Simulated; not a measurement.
# Se4Cu2O10, a composed functional: a self-consistent calculation at fixed positions

Program: an electronic-structure code (development build), plane waves with its own PAW datasets. The cell is strained, with displaced atoms. It was generated, and needn't be a real material.

## Input

Lengths are in Å, energies in eV and positions fractional. Keys for the starting density, mixing and convergence are left out.

```yaml
crystal:
  lattice:
    - [-0.14785, 4.716418, 0.058708]
    - [6.212035, -2.546242, 0.116129]
    - [2.786852, -0.180062, -7.619513]
  atoms:
    - { symbol: Se, position: [0.212045, 0.248154, 0.163674] }
    - { symbol: Se, position: [0.917647, 0.681454, 0.336189] }
    - { symbol: Se, position: [0.784803, 0.717957, 0.824505] }
    - { symbol: Se, position: [0.100108, 0.247072, 0.674749] }
    - { symbol: Cu, position: [0.515512, 0.000411, 0.47797] }
    - { symbol: Cu, position: [0.521222, 0.984087, 0.01614] }
    - { symbol: O, position: [0.924953, 0.03976, 0.248157] }
    - { symbol: O, position: [0.123688, 0.033043, 0.762829] }
    - { symbol: O, position: [0.410152, 0.253417, 0.336102] }
    - { symbol: O, position: [0.144422, 0.749437, 0.15849] }
    - { symbol: O, position: [0.583254, 0.74131, 0.670271] }
    - { symbol: O, position: [0.875516, 0.280536, 0.801109] }
    - { symbol: O, position: [0.414826, 0.239864, 0.016308] }
    - { symbol: O, position: [0.202178, 0.765839, 0.493118] }
    - { symbol: O, position: [0.560124, 0.748719, 0.977617] }
    - { symbol: O, position: [0.874023, 0.279121, 0.520532] }
kpoints:
  mp_grid: { grid: [4, 3, 3], shift: [0.0, 0.0, 0.0] }
magnetization:
  spin_polarized: false
scf:
  occupations: { method: cold, width: 0.0721 }
  lower_state_search: "off"
hamiltonian:
  pseudopotentials: { kind: paw }
  xc: { exchange: { pbe: 0.65, b88: 0.35 }, correlation: pbe }
basis:
  ecutwfc: 420
```

## Result

- Free energy: -40804.9245 eV per cell, -2550.3078 eV per atom (its zero depends on the PAW datasets)
- Energy extrapolated to zero smearing: -40804.9245 eV per cell
- Valence electrons: 162
- k-points at the start of the run: 19
- Spin: not polarised

Electrons near each atom are the smooth valence density's integral over a sphere (radii in Å: Se 1.40, Cu 1.40, O 0.95). The spheres may overlap, only waves up to 11 Å⁻¹ are summed, and the values aren't ionic charges.

| Atom | Electrons |
|---|---|
| Se 1 | 18.41 |
| Se 2 | 15.65 |
| Se 3 | 16.54 |
| Se 4 | 18.60 |
| Cu 5 | 19.49 |
| Cu 6 | 19.02 |
| O 7 | 6.05 |
| O 8 | 6.20 |
| O 9 | 5.81 |
| O 10 | 5.75 |
| O 11 | 5.92 |
| O 12 | 5.80 |
| O 13 | 5.88 |
| O 14 | 5.77 |
| O 15 | 5.73 |
| O 16 | 5.83 |

Long-wave Fourier components of the smooth valence density, as its integral over the cell times exp(-iG·r), in electrons:

| h k l | d, Å | Re | Im |
|---|---|---|---|
| 0 0 1 | 7.681 | -0.23 | -1.81 |
| 0 1 0 | 5.809 | 35.4 | -2.40 |
| 0 1 1 | 5.569 | 1.73 | -1.08 |
| 1 -1 0 | 4.442 | 1.33 | 2.09 |
| 1 0 0 | 4.290 | -3.32 | -1.34 |
| 1 -1 -1 | 4.116 | 35.0 | -6.94 |
| 0 1 -1 | 4.052 | 3.51 | 4.66 |
| 1 0 1 | 3.905 | -29.1 | 2.74 |
| 0 0 2 | 3.841 | 3.79 | -0.09 |
| 0 1 2 | 3.814 | -1.60 | 1.12 |
| 1 -1 1 | 3.621 | -5.00 | 10.0 |
| 1 0 -1 | 3.604 | 1.53 | -3.69 |
| 1 -2 -1 | 3.158 | -20.3 | -2.60 |
| 1 -1 -2 | 3.143 | -77.1 | 9.94 |

This state isn't known to be the ground state.
